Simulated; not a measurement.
# YB6, PBE: a self-consistent calculation at fixed positions

Program: an electronic-structure code (development build), plane waves with its own PAW datasets. The cell matches entry 1009054 of the Crystallography Open Database, at 0.941 times its volume per atom.

## Input

Lengths are in Å, energies in eV and positions fractional. Keys for the starting density, mixing and convergence are left out.

```yaml
crystal:
  lattice:
    - [4.029782, 0.0, 0.0]
    - [0.0, 4.029782, 0.0]
    - [0.0, 0.0, 4.029782]
  atoms:
    - { symbol: "Y", position: [0.0, 0.0, 0.0] }
    - { symbol: B, position: [0.5, 0.5, 0.207] }
    - { symbol: B, position: [0.5, 0.5, 0.793] }
    - { symbol: B, position: [0.207, 0.5, 0.5] }
    - { symbol: B, position: [0.793, 0.5, 0.5] }
    - { symbol: B, position: [0.5, 0.207, 0.5] }
    - { symbol: B, position: [0.5, 0.793, 0.5] }
kpoints:
  mp_grid: { grid: [5, 5, 5], shift: [0.5, 0.5, 0.5] }
magnetization:
  spin_polarized: false
scf:
  occupations: { method: gaussian, width: 0.1568 }
  lower_state_search: "off"
hamiltonian:
  pseudopotentials: { kind: paw }
  xc: pbe
basis:
  ecutwfc: 420
```

## Result

- Free energy: -4786.5723 eV per cell, -683.7960 eV per atom (its zero depends on the PAW datasets)
- Energy extrapolated to zero smearing: -4786.5678 eV per cell
- Valence electrons: 29
- k-points at the start of the run: 10
- Spin: not polarised

Electrons near each atom are the smooth valence density's integral over a sphere (radii in Å: Y 1.40, B 1.15). The spheres may overlap, only waves up to 11 Å⁻¹ are summed, and the values aren't ionic charges.

| Atom | Electrons |
|---|---|
| Y 1 | 8.77 |
| B 2 | 3.89 |
| B 3 | 3.89 |
| B 4 | 3.89 |
| B 5 | 3.89 |
| B 6 | 3.89 |
| B 7 | 3.89 |

Long-wave Fourier components of the smooth valence density, as its integral over the cell times exp(-iG·r), in electrons:

| h k l | d, Å | Re | Im |
|---|---|---|---|
| 0 0 1 | 4.030 | -0.09 | 0.00 |
| 0 1 0 | 4.030 | -0.09 | 0.00 |
| 1 0 0 | 4.030 | -0.09 | 0.00 |
| 0 1 1 | 2.849 | 6.12 | 0.00 |
| 0 1 -1 | 2.849 | 6.12 | 0.00 |
| 1 0 1 | 2.849 | 6.12 | 0.00 |
| 1 0 -1 | 2.849 | 6.12 | 0.00 |
| 1 1 0 | 2.849 | 6.12 | 0.00 |
| 1 -1 0 | 2.849 | 6.12 | 0.00 |
| 1 1 1 | 2.327 | 5.16 | 0.00 |
| 1 1 -1 | 2.327 | 5.16 | 0.00 |
| 1 -1 1 | 2.327 | 5.16 | 0.00 |
| 1 -1 -1 | 2.327 | 5.16 | 0.00 |
| 0 0 2 | 2.015 | 4.24 | 0.00 |

This state isn't known to be the ground state.
